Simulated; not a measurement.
# O6Ba2Co2, r2SCAN: a self-consistent calculation at fixed positions

Program: an electronic-structure code (development build), plane waves with its own PAW datasets. The cell matches entry 4124649 of the Crystallography Open Database, at 1.001 times its volume per atom.

## Input

Lengths are in Å, energies in eV and positions fractional. Keys for the starting density, mixing and convergence are left out.

```yaml
crystal:
  lattice:
    - [2.795727, 4.84234, 0.0]
    - [-2.795727, 4.84234, 0.0]
    - [0.0, 0.0, 4.821254]
  atoms:
    - { symbol: O, position: [0.83333, 0.83333, 0.25] }
    - { symbol: O, position: [0.16667, 0.66666, 0.75] }
    - { symbol: O, position: [0.33334, 0.83333, 0.25] }
    - { symbol: O, position: [0.16667, 0.16667, 0.75] }
    - { symbol: O, position: [0.83333, 0.33334, 0.25] }
    - { symbol: O, position: [0.66666, 0.16667, 0.75] }
    - { symbol: Ba, position: [0.3333, 0.3334, 0.25] }
    - { symbol: Ba, position: [0.6666, 0.6667, 0.75] }
    - { symbol: Co, position: [0.0, 0.0, 0.0] }
    - { symbol: Co, position: [0.0, 0.0, 0.5] }
kpoints:
  mp_grid: { grid: [4, 4, 4], shift: [0.0, 0.0, 0.0] }
magnetization:
  spin_polarized: false
scf:
  occupations: { method: cold, width: 0.0111 }
  lower_state_search: "off"
hamiltonian:
  pseudopotentials: { kind: paw }
  xc: r2scan
basis:
  ecutwfc: 500
```

## Result

- Free energy: -25605.9576 eV per cell, -2560.5958 eV per atom (its zero depends on the PAW datasets)
- Energy extrapolated to zero smearing: -25605.9574 eV per cell
- Valence electrons: 90
- k-points at the start of the run: 21
- Spin: not polarised

Electrons near each atom are the smooth valence density's integral over a sphere (radii in Å: O 0.95, Ba 1.40, Co 1.39). The spheres may overlap, only waves up to 11 Å⁻¹ are summed, and the values aren't ionic charges.

| Atom | Electrons |
|---|---|
| O 1 | 5.59 |
| O 2 | 5.59 |
| O 3 | 5.59 |
| O 4 | 5.59 |
| O 5 | 5.59 |
| O 6 | 5.59 |
| Ba 7 | 7.35 |
| Ba 8 | 7.35 |
| Co 9 | 17.20 |
| Co 10 | 17.20 |

Long-wave Fourier components of the smooth valence density, as its integral over the cell times exp(-iG·r), in electrons:

| h k l | d, Å | Re | Im |
|---|---|---|---|
| 0 1 0 | 4.842 | 28.6 | 0.00 |
| 1 0 0 | 4.842 | 28.6 | 0.00 |
| 1 1 0 | 4.842 | 28.6 | 0.00 |
| 0 1 1 | 3.417 | 0.96 | 0.00 |
| 0 1 -1 | 3.417 | -0.96 | 0.00 |
| 1 0 1 | 3.417 | 0.96 | 0.00 |
| 1 0 -1 | 3.417 | -0.96 | 0.00 |
| 1 1 1 | 3.417 | -0.96 | 0.00 |
| 1 1 -1 | 3.417 | 0.96 | 0.00 |
| 1 -1 0 | 2.796 | 21.2 | 0.00 |
| 1 2 0 | 2.796 | 21.2 | 0.00 |
| 2 1 0 | 2.796 | 21.2 | 0.00 |
| 0 2 0 | 2.421 | 8.62 | 0.00 |
| 2 0 0 | 2.421 | 8.62 | 0.00 |

This state isn't known to be the ground state.
